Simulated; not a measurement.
# Na4I4, r2SCAN: a self-consistent calculation at fixed positions

Program: an electronic-structure code (development build), plane waves with its own PAW datasets. The cell is strained, with displaced atoms. It was generated, and needn't be a real material.

## Input

Lengths are in Å, energies in eV and positions fractional. Keys for the starting density, mixing and convergence are left out.

```yaml
crystal:
  lattice:
    - [7.064098, 0.02168, 0.032146]
    - [0.021815, 7.019767, 0.046155]
    - [0.032166, 0.045641, 7.362845]
  atoms:
    - { symbol: Na, position: [0.257772, 0.252069, 0.227848] }
    - { symbol: Na, position: [0.770631, 0.7532, 0.280461] }
    - { symbol: Na, position: [0.2554, 0.776622, 0.784757] }
    - { symbol: Na, position: [0.784947, 0.272076, 0.725322] }
    - { symbol: I, position: [0.527161, 0.46188, 0.0012] }
    - { symbol: I, position: [0.550068, 0.981657, 0.540376] }
    - { symbol: I, position: [0.040928, 0.528459, 0.47508] }
    - { symbol: I, position: [0.02729, 0.019307, 0.953369] }
kpoints:
  mp_grid: { grid: [3, 3, 3], shift: [0.0, 0.5, 0.5] }
magnetization:
  spin_polarized: false
scf:
  occupations: { method: gaussian, width: 0.0606 }
  lower_state_search: "off"
hamiltonian:
  pseudopotentials: { kind: paw }
  xc: r2scan
basis:
  ecutwfc: 500
```

## Result

- Free energy: -36077.1868 eV per cell, -4509.6483 eV per atom (its zero depends on the PAW datasets)
- Energy extrapolated to zero smearing: -36077.1868 eV per cell
- Valence electrons: 104
- k-points at the start of the run: 14
- Spin: not polarised

Electrons near each atom are the smooth valence density's integral over a sphere (radii in Å: Na 1.40, I 1.40). The spheres may overlap, only waves up to 11 Å⁻¹ are summed, and the values aren't ionic charges.

| Atom | Electrons |
|---|---|
| Na 1 | 8.19 |
| Na 2 | 8.21 |
| Na 3 | 8.27 |
| Na 4 | 8.23 |
| I 5 | 15.14 |
| I 6 | 15.15 |
| I 7 | 15.16 |
| I 8 | 15.18 |

Long-wave Fourier components of the smooth valence density, as its integral over the cell times exp(-iG·r), in electrons:

| h k l | d, Å | Re | Im |
|---|---|---|---|
| 0 0 1 | 7.362 | 0.11 | 5.83 |
| 1 0 0 | 7.064 | 2.37 | 0.60 |
| 0 1 0 | 7.019 | 0.76 | -1.06 |
| 1 0 1 | 5.120 | -2.61 | -6.57 |
| 0 1 1 | 5.113 | 0.76 | 1.26 |
| 1 0 -1 | 5.075 | -0.67 | -5.41 |
| 0 1 -1 | 5.048 | -0.26 | -18.7 |
| 1 1 0 | 4.994 | 0.42 | 2.99 |
| 1 -1 0 | 4.964 | 0.18 | -0.89 |
| 1 1 1 | 4.163 | 55.8 | 19.9 |
| 1 -1 -1 | 4.121 | 48.5 | 14.0 |
| 1 -1 1 | 4.111 | 45.0 | -38.0 |
| 1 1 -1 | 4.104 | 41.8 | -40.7 |
| 0 0 2 | 3.681 | 16.7 | 5.84 |

This state isn't known to be the ground state.
